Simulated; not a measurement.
# Sm2As2Cd2O2, PBE: a self-consistent calculation at fixed positions

Program: an electronic-structure code (development build), plane waves with its own PAW datasets. The cell is a known structure type with other elements put in, then strained and with its atoms displaced. It was generated, and needn't be a real material.

## Input

Lengths are in Å, energies in eV and positions fractional. Keys for the starting density, mixing and convergence are left out.

```yaml
crystal:
  lattice:
    - [4.167404, 0.034408, 0.015472]
    - [0.034408, 4.259221, 0.027911]
    - [0.033862, 0.061084, 8.99694]
  atoms:
    - { symbol: Sm, position: [0.21414, 0.235117, 0.158049] }
    - { symbol: Sm, position: [0.70856, 0.746468, 0.869164] }
    - { symbol: As, position: [0.255674, 0.27113, 0.718578] }
    - { symbol: As, position: [0.821915, 0.715423, 0.291122] }
    - { symbol: Cd, position: [0.774971, 0.299743, 0.488766] }
    - { symbol: Cd, position: [0.232015, 0.791809, 0.499062] }
    - { symbol: O, position: [0.761143, 0.217803, 0.010437] }
    - { symbol: O, position: [0.225383, 0.773595, 0.004747] }
kpoints:
  mp_grid: { grid: [4, 4, 2], shift: [0.5, 0.0, 0.0] }
magnetization:
  spin_polarized: false
scf:
  occupations: { method: fermi_dirac }
  lower_state_search: "off"
hamiltonian:
  pseudopotentials: { kind: paw }
  xc: pbe
basis:
  ecutwfc: 420
```

## Result

- Free energy: -43842.6798 eV per cell, -5480.3350 eV per atom (its zero depends on the PAW datasets)
- Energy extrapolated to zero smearing: -43841.8981 eV per cell
- Valence electrons: 114
- k-points at the start of the run: 16
- Spin: not polarised

Electrons near each atom are the smooth valence density's integral over a sphere (radii in Å: Sm 1.40, As 1.40, Cd 1.40, O 0.95). The spheres may overlap, only waves up to 11 Å⁻¹ are summed, and the values aren't ionic charges.

| Atom | Electrons |
|---|---|
| Sm 1 | 13.65 |
| Sm 2 | 13.61 |
| As 3 | 13.93 |
| As 4 | 14.15 |
| Cd 5 | 18.83 |
| Cd 6 | 18.81 |
| O 7 | 5.57 |
| O 8 | 5.57 |

Long-wave Fourier components of the smooth valence density, as its integral over the cell times exp(-iG·r), in electrons:

| h k l | d, Å | Re | Im |
|---|---|---|---|
| 0 0 1 | 8.996 | -14.6 | -3.35 |
| 0 0 2 | 4.498 | 15.7 | 3.78 |
| 0 1 0 | 4.258 | -2.33 | 0.14 |
| 1 0 0 | 4.167 | 9.94 | -1.35 |
| 0 1 1 | 3.869 | 8.38 | 0.74 |
| 0 1 -1 | 3.829 | -0.69 | 0.48 |
| 1 0 1 | 3.792 | 1.73 | -8.40 |
| 1 0 -1 | 3.771 | -11.2 | 10.6 |
| 0 1 2 | 3.113 | -20.8 | 1.77 |
| 0 1 -2 | 3.072 | 28.3 | 6.20 |
| 1 0 2 | 3.068 | -25.8 | 2.59 |
| 1 0 -2 | 3.046 | 26.6 | 5.52 |
| 1 1 0 | 3.003 | -1.85 | -8.59 |
| 0 0 3 | 2.999 | -20.2 | -1.48 |

This state isn't known to be the ground state.
